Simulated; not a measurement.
# Re2Ga2B2, a composed functional: a self-consistent calculation at fixed positions

Program: an electronic-structure code (development build), plane waves with its own PAW datasets. The cell is a known structure type with other elements put in, then strained and with its atoms displaced. It was generated, and needn't be a real material.

## Input

Lengths are in Å, energies in eV and positions fractional. Keys for the starting density, mixing and convergence are left out.

```yaml
crystal:
  lattice:
    - [3.022491, 0.037591, 0.022173]
    - [0.037591, 2.933599, -0.007619]
    - [0.055908, -0.019212, 7.384366]
  atoms:
    - { symbol: Re, position: [0.751347, 0.720641, 0.743067] }
    - { symbol: Re, position: [0.239661, 0.257404, 0.270233] }
    - { symbol: Ga, position: [0.268988, 0.270552, 0.906847] }
    - { symbol: Ga, position: [0.70091, 0.748912, 0.05926] }
    - { symbol: B, position: [0.763892, 0.753386, 0.395723] }
    - { symbol: B, position: [0.317367, 0.149896, 0.594109] }
kpoints:
  mp_grid: { grid: [4, 4, 2], shift: [0, 0, 0] }
magnetization:
  spin_polarized: false
scf:
  occupations: { method: fermi_dirac }
hamiltonian:
  pseudopotentials: { kind: paw }
  xc: { exchange: pbe, correlation: pbe, exx: { coeff: 0.245 } }
basis:
  ecutwfc: 420
```

## Result

The hybrid ran on the mesh above. Its free energy and density were then corrected to a 6×6×3 mesh, by adding the change that a PBE run showed between the two meshes.

- Free energy: -29607.8508 eV per cell, -4934.6418 eV per atom (its zero depends on the PAW datasets)
- Valence electrons: 62
- k-points at the start of the run: 20
- Spin: not polarised

Electrons near each atom are the smooth valence density's integral over a sphere (radii in Å: Re 1.40, Ga 1.40, B 1.15). The spheres may overlap, only waves up to 11 Å⁻¹ are summed, and the values aren't ionic charges.

| Atom | Electrons |
|---|---|
| Re 1 | 14.39 |
| Re 2 | 14.04 |
| Ga 3 | 13.52 |
| Ga 4 | 13.23 |
| B 5 | 2.81 |
| B 6 | 2.81 |

Long-wave Fourier components of the smooth valence density, as its integral over the cell times exp(-iG·r), in electrons:

| h k l | d, Å | Re | Im |
|---|---|---|---|
| 0 0 1 | 7.384 | 14.8 | 2.26 |
| 0 0 2 | 3.692 | -7.13 | 4.23 |
| 1 0 0 | 3.022 | -3.78 | -0.17 |
| 0 1 0 | 2.933 | -2.26 | 0.27 |
| 1 0 1 | 2.811 | -9.20 | 0.70 |
| 1 0 -1 | 2.782 | 2.85 | 1.52 |
| 0 1 -1 | 2.731 | 4.09 | 2.64 |
| 0 1 1 | 2.721 | -7.00 | 0.15 |
| 0 0 3 | 2.461 | 5.76 | 0.32 |
| 1 0 2 | 2.356 | 10.1 | 3.45 |
| 1 0 -2 | 2.321 | -15.2 | 0.87 |
| 0 1 -2 | 2.303 | -11.9 | 3.82 |
| 0 1 2 | 2.290 | 13.8 | 1.22 |
| 1 1 0 | 2.132 | -25.2 | -1.50 |

This state isn't known to be the ground state.
